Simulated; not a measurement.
# As2S2Se, PBE: a self-consistent calculation at fixed positions

Program: an electronic-structure code (development build), plane waves with its own PAW datasets. The cell is a known structure type with other elements put in, then strained and with its atoms displaced. It was generated, and needn't be a real material.

## Input

Lengths are in Å, energies in eV and positions fractional. Keys for the starting density, mixing and convergence are left out.

```yaml
crystal:
  lattice:
    - [1.920303, 3.176051, -0.009307]
    - [-1.854841, 3.138257, 0.004985]
    - [-0.055875, -2.110716, 8.794263]
  atoms:
    - { symbol: As, position: [0.356007, 0.493317, 0.195461] }
    - { symbol: As, position: [0.657251, 0.604284, 0.818123] }
    - { symbol: S, position: [0.790649, 0.758701, 0.34569] }
    - { symbol: S, position: [0.20358, 0.211914, 0.656334] }
    - { symbol: Se, position: [0.979732, 0.02387, 0.013457] }
kpoints:
  mp_grid: { grid: [6, 6, 2], shift: [0.5, 0.5, 0.5] }
magnetization:
  spin_polarized: false
scf:
  occupations: { method: fermi_dirac }
  lower_state_search: "off"
hamiltonian:
  pseudopotentials: { kind: paw }
  xc: pbe
basis:
  ecutwfc: 420
```

## Result

- Free energy: -16985.3088 eV per cell, -3397.0618 eV per atom (its zero depends on the PAW datasets)
- Energy extrapolated to zero smearing: -16985.3066 eV per cell
- Valence electrons: 58
- k-points at the start of the run: 36
- Spin: not polarised

Electrons near each atom are the smooth valence density's integral over a sphere (radii in Å: As 1.40, S 1.32, Se 1.40). The spheres may overlap, only waves up to 11 Å⁻¹ are summed, and the values aren't ionic charges.

| Atom | Electrons |
|---|---|
| As 1 | 13.98 |
| As 2 | 13.82 |
| S 3 | 5.25 |
| S 4 | 5.15 |
| Se 5 | 15.14 |

Long-wave Fourier components of the smooth valence density, as its integral over the cell times exp(-iG·r), in electrons:

| h k l | d, Å | Re | Im |
|---|---|---|---|
| 0 0 1 | 8.793 | 19.6 | -1.70 |
| 0 0 2 | 4.396 | -7.25 | -0.70 |
| 1 0 0 | 3.241 | 0.66 | 1.98 |
| 0 1 0 | 3.190 | -6.50 | 4.17 |
| 1 0 -1 | 3.179 | 16.4 | 2.21 |
| 1 1 -1 | 3.135 | -3.29 | 5.55 |
| 0 1 -1 | 3.116 | 5.49 | -0.99 |
| 1 1 0 | 3.069 | 11.3 | -2.60 |
| 0 0 3 | 2.931 | -2.62 | -0.49 |
| 1 0 1 | 2.921 | -5.03 | 2.07 |
| 0 1 1 | 2.894 | 1.63 | 2.31 |
| 1 1 -2 | 2.849 | -2.35 | 6.29 |
| 1 0 -2 | 2.788 | 32.1 | 3.96 |
| 0 1 -2 | 2.736 | 30.5 | -3.10 |

This state isn't known to be the ground state.
